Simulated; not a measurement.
# AsSi2, a composed functional: a self-consistent calculation at fixed positions

Program: an electronic-structure code (development build), plane waves with its own PAW datasets. The cell is a known structure type with other elements put in, at an estimated volume. It was generated, and needn't be a real material.

## Input

Lengths are in Å, energies in eV and positions fractional. Keys for the starting density, mixing and convergence are left out.

```yaml
crystal:
  lattice:
    - [1.848621, 3.201903, 0.0]
    - [-1.848621, 3.201903, 0.0]
    - [0.0, 0.0, 3.909379]
  atoms:
    - { symbol: As, position: [0.0, 0.0, 0.0] }
    - { symbol: Si, position: [0.3333, 0.3334, 0.5] }
    - { symbol: Si, position: [0.6666, 0.6667, 0.5] }
kpoints:
  mp_grid: { grid: [6, 6, 5], shift: [0.0, 0.0, 0.5] }
magnetization:
  spin_polarized: false
scf:
  occupations: { method: fermi_dirac }
  lower_state_search: "off"
hamiltonian:
  pseudopotentials: { kind: paw }
  xc:
    exchange: { pbe: { weight: 1.0, kappa: 0.663, mu: 0.2704 } }
    correlation: pbesol
basis:
  ecutwfc: 420
```

## Result

- Free energy: -6169.3431 eV per cell, -2056.4477 eV per atom (its zero depends on the PAW datasets)
- Energy extrapolated to zero smearing: -6169.2992 eV per cell
- Valence electrons: 23
- k-points at the start of the run: 39
- Spin: not polarised

Electrons near each atom are the smooth valence density's integral over a sphere (radii in Å: As 1.40, Si 1.40). The spheres may overlap, only waves up to 11 Å⁻¹ are summed, and the values aren't ionic charges.

| Atom | Electrons |
|---|---|
| As 1 | 14.03 |
| Si 2 | 4.01 |
| Si 3 | 4.01 |

Long-wave Fourier components of the smooth valence density, as its integral over the cell times exp(-iG·r), in electrons:

| h k l | d, Å | Re | Im |
|---|---|---|---|
| 0 0 1 | 3.909 | 7.76 | 0.00 |
| 0 1 0 | 3.202 | 9.18 | 0.00 |
| 1 0 0 | 3.202 | 9.18 | 0.00 |
| 1 1 0 | 3.202 | 9.18 | 0.00 |
| 0 1 1 | 2.477 | 9.31 | 0.00 |
| 0 1 -1 | 2.477 | 9.31 | 0.00 |
| 1 0 1 | 2.477 | 9.31 | 0.00 |
| 1 0 -1 | 2.477 | 9.31 | 0.00 |
| 1 1 1 | 2.477 | 9.31 | 0.00 |
| 1 1 -1 | 2.477 | 9.31 | 0.00 |
| 0 0 2 | 1.955 | 7.29 | 0.00 |
| 1 -1 0 | 1.849 | 6.22 | 0.00 |
| 1 2 0 | 1.849 | 6.22 | 0.00 |
| 2 1 0 | 1.849 | 6.22 | 0.00 |

This state isn't known to be the ground state.
